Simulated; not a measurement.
# O2Au2S, LC-ωPBE: a self-consistent calculation at fixed positions

Program: an electronic-structure code (development build), plane waves with its own PAW datasets. The cell is a known structure type with other elements put in, at an estimated volume. It was generated, and needn't be a real material.

## Input

Lengths are in Å, energies in eV and positions fractional. Keys for the starting density, mixing and convergence are left out.

```yaml
crystal:
  lattice:
    - [3.581931, 0.0, 0.0]
    - [-1.790965, 3.102046, 0.0]
    - [0.0, 0.0, 6.138557]
  atoms:
    - { symbol: O, position: [0.6667, 0.3333, 0.6287] }
    - { symbol: O, position: [0.3333, 0.6667, 0.3713] }
    - { symbol: Au, position: [0.66667, 0.33333, 0.27929] }
    - { symbol: Au, position: [0.33333, 0.66667, 0.72071] }
    - { symbol: S, position: [0.0, 0.0, 0.0] }
kpoints:
  mp_grid: { grid: [4, 4, 2], shift: [0, 0, 0] }
magnetization:
  spin_polarized: false
scf:
  occupations: { method: fermi_dirac }
hamiltonian:
  pseudopotentials: { kind: paw }
  xc: lc_wpbe
basis:
  ecutwfc: 420
```

## Result

The hybrid ran on the mesh above. Its free energy and density were then corrected to a 6×6×3 mesh, by adding the change that a PBE run showed between the two meshes.

- Free energy: -28305.8387 eV per cell, -5661.1677 eV per atom (its zero depends on the PAW datasets)
- Valence electrons: 56
- k-points at the start of the run: 14
- Spin: not polarised

Electrons near each atom are the smooth valence density's integral over a sphere (radii in Å: O 0.95, Au 1.40, S 1.32). The spheres may overlap, only waves up to 11 Å⁻¹ are summed, and the values aren't ionic charges.

| Atom | Electrons |
|---|---|
| O 1 | 5.63 |
| O 2 | 5.63 |
| Au 3 | 17.92 |
| Au 4 | 17.92 |
| S 5 | 5.06 |

Long-wave Fourier components of the smooth valence density, as its integral over the cell times exp(-iG·r), in electrons:

| h k l | d, Å | Re | Im |
|---|---|---|---|
| 0 0 1 | 6.139 | -8.95 | 0.00 |
| 0 1 0 | 3.102 | -13.8 | 0.00 |
| 1 0 0 | 3.102 | -13.8 | 0.00 |
| 1 -1 0 | 3.102 | -13.8 | 0.00 |
| 0 0 2 | 3.069 | -20.1 | 0.00 |
| 0 1 1 | 2.769 | -6.23 | 0.00 |
| 0 1 -1 | 2.769 | 20.1 | 0.00 |
| 1 0 1 | 2.769 | 20.1 | 0.00 |
| 1 0 -1 | 2.769 | -6.23 | 0.00 |
| 1 -1 1 | 2.769 | -6.23 | 0.00 |
| 1 -1 -1 | 2.769 | 20.1 | 0.00 |
| 0 1 2 | 2.182 | 8.02 | 0.00 |
| 0 1 -2 | 2.182 | 9.53 | 0.00 |
| 1 0 2 | 2.182 | 9.53 | 0.00 |

This state isn't known to be the ground state.
